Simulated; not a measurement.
# Br6ZnNb, RPBE: a self-consistent calculation at fixed positions

Program: an electronic-structure code (development build), plane waves with its own PAW datasets. The cell is disordered. It was generated, and needn't be a real material.

## Input

Lengths are in Å, energies in eV and positions fractional. Keys for the starting density, mixing and convergence are left out.

```yaml
crystal:
  lattice:
    - [6.169704, 0.144912, -1.612833]
    - [0.596716, 6.864459, 0.149585]
    - [0.415098, 0.02608, 7.673176]
  atoms:
    - { symbol: Br, position: [0.849488, 0.195783, 0.995359] }
    - { symbol: Br, position: [0.416958, 0.290021, 0.257463] }
    - { symbol: Br, position: [0.567923, 0.608375, 0.575406] }
    - { symbol: Br, position: [0.949243, 0.323625, 0.422415] }
    - { symbol: Br, position: [0.657416, 0.669756, 0.02312] }
    - { symbol: Br, position: [0.319841, 0.285293, 0.807139] }
    - { symbol: Zn, position: [0.128351, 0.80233, 0.262813] }
    - { symbol: Nb, position: [0.08782, 0.808843, 0.744221] }
kpoints:
  mp_grid: { grid: [3, 3, 3], shift: [0.0, 0.0, 0.0] }
magnetization:
  spin_polarized: false
scf:
  occupations: { method: cold, width: 0.0165 }
  lower_state_search: "off"
hamiltonian:
  pseudopotentials: { kind: paw }
  xc: rpbe
basis:
  ecutwfc: 420
```

## Result

- Free energy: -24613.2281 eV per cell, -3076.6535 eV per atom (its zero depends on the PAW datasets)
- Energy extrapolated to zero smearing: -24613.2278 eV per cell
- Valence electrons: 67
- k-points at the start of the run: 14
- Spin: not polarised

Electrons near each atom are the smooth valence density's integral over a sphere (radii in Å: Br 1.40, Zn 1.40, Nb 1.40). The spheres may overlap, only waves up to 11 Å⁻¹ are summed, and the values aren't ionic charges.

| Atom | Electrons |
|---|---|
| Br 1 | 5.81 |
| Br 2 | 5.80 |
| Br 3 | 5.83 |
| Br 4 | 5.80 |
| Br 5 | 5.86 |
| Br 6 | 5.81 |
| Zn 7 | 10.59 |
| Nb 8 | 10.64 |

Long-wave Fourier components of the smooth valence density, as its integral over the cell times exp(-iG·r), in electrons:

| h k l | d, Å | Re | Im |
|---|---|---|---|
| 0 0 1 | 7.519 | 1.92 | -1.06 |
| 0 1 0 | 6.848 | -3.45 | 6.89 |
| 1 0 0 | 6.212 | 9.31 | -7.60 |
| 1 0 -1 | 5.356 | -1.24 | 4.83 |
| 0 1 1 | 5.197 | 1.65 | -1.78 |
| 0 1 -1 | 4.939 | 6.43 | -1.85 |
| 1 1 0 | 4.873 | 15.3 | 2.56 |
| 1 0 1 | 4.371 | -1.70 | 3.52 |
| 1 -1 0 | 4.370 | 4.86 | -13.0 |
| 1 1 -1 | 4.342 | -0.95 | 4.72 |
| 1 -1 -1 | 4.106 | 4.00 | -5.24 |
| 1 1 1 | 3.876 | -1.22 | 0.04 |
| 0 0 2 | 3.760 | -11.7 | 3.07 |
| 1 0 -2 | 3.554 | -12.2 | 16.6 |

This state isn't known to be the ground state.
